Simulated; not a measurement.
# Sn2S2Ni3Se, PBE +U: a self-consistent calculation at fixed positions

Program: an electronic-structure code (development build), plane waves with its own PAW datasets. The cell is a crystal's, with a point defect. It was generated, and needn't be a real material.

## Input

Lengths are in Å, energies in eV and positions fractional. Keys for the starting density, mixing and convergence are left out.

```yaml
crystal:
  lattice:
    - [5.785262, -0.001575, -0.003873]
    - [2.831596, 5.031942, -0.019411]
    - [2.829329, 1.637027, 4.772057]
  atoms:
    - { symbol: Sn, position: [0.484826, 0.471611, 0.557377] }
    - { symbol: S, position: [0.185034, 0.222278, 0.221334] }
    - { symbol: S, position: [0.768067, 0.799836, 0.760741] }
    - { symbol: Sn, position: [0.980553, 0.959129, 0.036287] }
    - { symbol: Ni, position: [0.00272, 0.517645, 0.500004] }
    - { symbol: Ni, position: [0.447385, 0.010218, 0.518891] }
    - { symbol: Ni, position: [0.475847, 0.523017, 0.041166] }
    - { symbol: Se, position: [0.382319, 0.857844, 0.097279] }
kpoints:
  mp_grid: { grid: [4, 4, 4], shift: [0.0, 0.5, 0.5] }
magnetization:
  spin_polarized: true
scf:
  occupations: { method: fermi_dirac }
hamiltonian:
  pseudopotentials: { kind: paw }
  xc: pbe
  hubbard:
    projectors: all-electron-ortho-atomic
    sites: [{ species: Ni, l: d, u_eff: 2.3 }]
    double_counting: amf
basis:
  ecutwfc: 420
```

## Result

- Free energy: -36835.7129 eV per cell, -4604.4641 eV per atom (its zero depends on the PAW datasets)
- Energy extrapolated to zero smearing: -36835.6482 eV per cell
- Valence electrons: 110
- k-points at the start of the run: 32
- Spin: collinear, with every site's spin moment under 0.01 μB

Electrons near each atom are the smooth valence density's integral over a sphere (radii in Å: Sn 1.40, S 1.32, Ni 1.38, Se 1.40). The spheres may overlap, only waves up to 11 Å⁻¹ are summed, and the values aren't ionic charges.

| Atom | Electrons |
|---|---|
| Sn 1 | 12.16 |
| S 2 | 5.53 |
| S 3 | 5.61 |
| Sn 4 | 12.42 |
| Ni 5 | 17.63 |
| Ni 6 | 17.54 |
| Ni 7 | 18.37 |
| Se 8 | 16.59 |

Long-wave Fourier components of the smooth valence density, as its integral over the cell times exp(-iG·r), in electrons:

| h k l | d, Å | Re | Im |
|---|---|---|---|
| 0 0 1 | 4.780 | -3.91 | -8.46 |
| 0 1 0 | 4.766 | -5.43 | 14.2 |
| 1 0 0 | 4.761 | -22.6 | -16.3 |
| 1 1 1 | 4.691 | 34.9 | -13.1 |
| 1 1 0 | 4.122 | -1.39 | -8.71 |
| 1 0 1 | 4.119 | -15.3 | -1.66 |
| 0 1 1 | 4.096 | 11.2 | 9.23 |
| 0 1 -1 | 2.936 | 5.93 | 14.1 |
| 1 0 -1 | 2.925 | 3.48 | -3.09 |
| 1 -1 0 | 2.918 | -2.89 | -1.44 |
| 2 1 1 | 2.892 | 4.30 | 6.71 |
| 1 1 2 | 2.892 | -6.30 | -12.8 |
| 1 2 1 | 2.886 | 9.68 | 3.69 |
| 1 1 -1 | 2.502 | 42.9 | -1.33 |

This state isn't known to be the ground state.
